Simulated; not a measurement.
# SeEr, PBE with spin-orbit coupling: a self-consistent calculation at fixed positions

Program: an electronic-structure code (development build), plane waves with its own PAW datasets. The cell is a known structure type with other elements put in, then strained and with its atoms displaced. It was generated, and needn't be a real material.

## Input

Lengths are in Å, energies in eV and positions fractional. Keys for the starting density, mixing and convergence are left out.

```yaml
crystal:
  lattice:
    - [-0.125568, 2.70027, 2.991155]
    - [2.868376, -0.116467, 2.982054]
    - [2.863738, 2.68653, -0.111829]
  atoms:
    - { symbol: Se, position: [0.504425, 0.502656, 0.50116] }
    - { symbol: Er, position: [0.011102, 0.030425, 0.964086], spin: 3, spin_axis: [0.72902, 0.6839, -0.02847] }
kpoints:
  mp_grid: { grid: [5, 5, 5], shift: [0.0, 0.5, 0.5] }
magnetization:
  noncollinear: true
  spin_orbit: true
scf:
  occupations: { method: fermi_dirac }
hamiltonian:
  pseudopotentials: { kind: paw_fr }
  xc: pbe
basis:
  ecutwfc: 420
```

## Result

- Free energy: -17574.3377 eV per cell, -8787.1688 eV per atom (its zero depends on the PAW datasets)
- Energy extrapolated to zero smearing: -17574.2596 eV per cell
- Valence electrons: 38
- k-points at the start of the run: 125
- Spin: spinor wavefunctions
- Total spin moment of the cell: about (1.6, 0.0, 1.1) μB

Electrons near each atom are the smooth valence density's integral over a sphere (radii in Å: Se 1.40, Er 1.40). The spheres may overlap, only waves up to 11 Å⁻¹ are summed, and the values aren't ionic charges. The spin moments are the program's own, under a smooth weight round each atom that overlaps its neighbours', so an atom can show some of a neighbour's spin and they needn't add up to the total.

| Atom | Electrons | Spin moment (x, y, z), μB |
|---|---|---|
| Se 1 | 15.21 | 0.00, 0.00, 0.00 |
| Er 2 | 20.00 | 1.57, 0.01, 1.12 |

Long-wave Fourier components of the smooth valence density, as its integral over the cell times exp(-iG·r), in electrons:

| h k l | d, Å | Re | Im |
|---|---|---|---|
| 1 0 0 | 3.403 | 3.81 | -0.77 |
| 0 1 0 | 3.398 | 3.56 | -2.79 |
| 0 0 1 | 3.376 | 3.43 | 3.59 |
| 1 1 1 | 3.213 | 3.76 | 0.06 |
| 1 1 0 | 3.039 | 25.2 | -4.28 |
| 0 1 1 | 2.925 | 25.0 | 0.24 |
| 1 0 1 | 2.748 | 23.7 | 1.76 |
| 1 0 -1 | 2.153 | 19.0 | -3.41 |
| 0 1 -1 | 2.077 | 17.8 | -4.40 |
| 1 2 1 | 2.065 | 18.4 | -2.94 |
| 1 -1 0 | 2.051 | 18.4 | 1.18 |
| 2 1 1 | 2.002 | 17.9 | -1.70 |
| 1 1 2 | 1.957 | 17.4 | 1.44 |
| 1 1 -1 | 1.841 | 1.13 | -4.09 |

This state isn't known to be the ground state. An open f shell has many self-consistent states, and a run often ends in a higher one.
